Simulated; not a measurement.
# W2Se4, PBE: a self-consistent calculation at fixed positions

Program: an electronic-structure code (development build), plane waves with its own PAW datasets. The cell is a known structure type with other elements put in, at an estimated volume. It was generated, and needn't be a real material.

## Input

Lengths are in Å, energies in eV and positions fractional. Keys for the starting density, mixing and convergence are left out.

```yaml
crystal:
  lattice:
    - [1.64712241, 2.85289864, 0.0]
    - [-1.64712241, 2.85289864, 0.0]
    - [0.0, 0.0, 12.87421915]
  atoms:
    - { symbol: W, position: [0.33333, 0.33334, 0.25] }
    - { symbol: W, position: [0.66666, 0.66667, 0.75] }
    - { symbol: Se, position: [0.33333, 0.33334, 0.6225] }
    - { symbol: Se, position: [0.66666, 0.66667, 0.1225] }
    - { symbol: Se, position: [0.33333, 0.33334, 0.8775] }
    - { symbol: Se, position: [0.66667, 0.66667, 0.3775] }
kpoints:
  mp_grid: { grid: [6, 6, 2], shift: [0.0, 0.0, 0.0] }
magnetization:
  spin_polarized: false
scf:
  occupations: { method: fermi_dirac }
  lower_state_search: "off"
hamiltonian:
  pseudopotentials: { kind: paw }
  xc: pbe
basis:
  ecutwfc: 420
```

## Result

- Free energy: -42649.1419 eV per cell, -7108.1903 eV per atom (its zero depends on the PAW datasets)
- Energy extrapolated to zero smearing: -42649.1414 eV per cell
- Valence electrons: 92
- k-points at the start of the run: 14
- Spin: not polarised

Electrons near each atom are the smooth valence density's integral over a sphere (radii in Å: W 1.40, Se 1.40). The spheres may overlap, only waves up to 11 Å⁻¹ are summed, and the values aren't ionic charges.

| Atom | Electrons |
|---|---|
| W 1 | 12.66 |
| W 2 | 12.66 |
| Se 3 | 15.30 |
| Se 4 | 15.30 |
| Se 5 | 15.30 |
| Se 6 | 15.30 |

Long-wave Fourier components of the smooth valence density, as its integral over the cell times exp(-iG·r), in electrons:

| h k l | d, Å | Re | Im |
|---|---|---|---|
| 0 0 2 | 6.437 | -22.1 | 0.00 |
| 0 0 4 | 3.219 | -29.5 | 0.00 |
| 0 1 0 | 2.853 | -28.0 | 0.00 |
| 1 0 0 | 2.853 | -28.0 | 0.00 |
| 1 1 0 | 2.853 | -28.0 | 0.00 |
| 0 1 1 | 2.785 | 13.3 | 0.00 |
| 0 1 -1 | 2.785 | -13.3 | 0.00 |
| 1 0 1 | 2.785 | 13.3 | 0.00 |
| 1 0 -1 | 2.785 | -13.3 | 0.00 |
| 1 1 1 | 2.785 | -13.3 | 0.00 |
| 1 1 -1 | 2.785 | 13.3 | 0.00 |
| 0 1 2 | 2.608 | 5.44 | 0.00 |
| 0 1 -2 | 2.608 | 5.44 | 0.00 |
| 1 0 2 | 2.608 | 5.44 | 0.00 |

This state isn't known to be the ground state.
